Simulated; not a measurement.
# MgAlF5, B3LYP: a self-consistent calculation at fixed positions

Program: an electronic-structure code (development build), plane waves with its own PAW datasets. The cell is a known structure type with other elements put in, at an estimated volume, with no exact symmetry. It was generated, and needn't be a real material.

## Input

Lengths are in Å, energies in eV and positions fractional. Keys for the starting density, mixing and convergence are left out.

```yaml
crystal:
  lattice:
    - [-0.00433686, -0.03671975, 3.64599801]
    - [3.77462972, -3.18537094, 1.85028012]
    - [3.74572748, 3.14591618, -1.85917601]
  atoms:
    - { symbol: Mg, position: [0.976267, 0.9963, 0.008597] }
    - { symbol: Al, position: [0.999225, 0.492695, 0.493125] }
    - { symbol: F, position: [0.007026, 0.73865, 0.742127] }
    - { symbol: F, position: [0.969122, 0.264501, 0.256031] }
    - { symbol: F, position: [0.486788, 0.503598, 0.488511] }
    - { symbol: F, position: [0.714343, 0.787182, 0.205413] }
    - { symbol: F, position: [0.29158, 0.211657, 0.784366] }
kpoints:
  mp_grid: { grid: [4, 2, 2], shift: [0, 0, 0] }
magnetization:
  spin_polarized: false
scf:
  occupations: { method: fermi_dirac }
hamiltonian:
  pseudopotentials: { kind: paw }
  xc: b3lyp
basis:
  ecutwfc: 420
```

## Result

The hybrid ran on the mesh above. Its free energy and density were then corrected to a 6×4×4 mesh, by adding the change that a BLYP run showed between the two meshes.

- Free energy: -6534.8123 eV per cell, -933.5446 eV per atom (its zero depends on the PAW datasets)
- Valence electrons: 48
- k-points at the start of the run: 12
- Spin: not polarised

Electrons near each atom are the smooth valence density's integral over a sphere (radii in Å: Mg 1.40, Al 1.40, F 0.96). The spheres may overlap, only waves up to 11 Å⁻¹ are summed, and the values aren't ionic charges.

| Atom | Electrons |
|---|---|
| Mg 1 | 9.16 |
| Al 2 | 4.51 |
| F 3 | 6.79 |
| F 4 | 6.83 |
| F 5 | 6.84 |
| F 6 | 6.80 |
| F 7 | 6.80 |

Long-wave Fourier components of the smooth valence density, as its integral over the cell times exp(-iG·r), in electrons:

| h k l | d, Å | Re | Im |
|---|---|---|---|
| 0 1 0 | 4.851 | 2.45 | 0.32 |
| 0 0 1 | 4.801 | 3.09 | -0.83 |
| 0 1 1 | 3.760 | 14.3 | 0.63 |
| 1 0 -1 | 3.284 | -1.10 | 2.03 |
| 1 1 0 | 3.277 | 1.24 | 1.80 |
| 1 1 -1 | 3.182 | 10.4 | 2.50 |
| 0 1 -1 | 3.147 | 14.6 | 0.14 |
| 1 0 0 | 3.127 | 10.4 | 1.50 |
| 1 2 0 | 2.433 | -10.3 | 0.59 |
| 0 2 0 | 2.426 | -6.79 | 0.24 |
| 1 0 -2 | 2.425 | -10.4 | 1.53 |
| 1 -1 -1 | 2.413 | -9.94 | 0.36 |
| 0 0 2 | 2.401 | -6.77 | -0.64 |
| 1 1 1 | 2.396 | -10.3 | -0.57 |

This state isn't known to be the ground state.
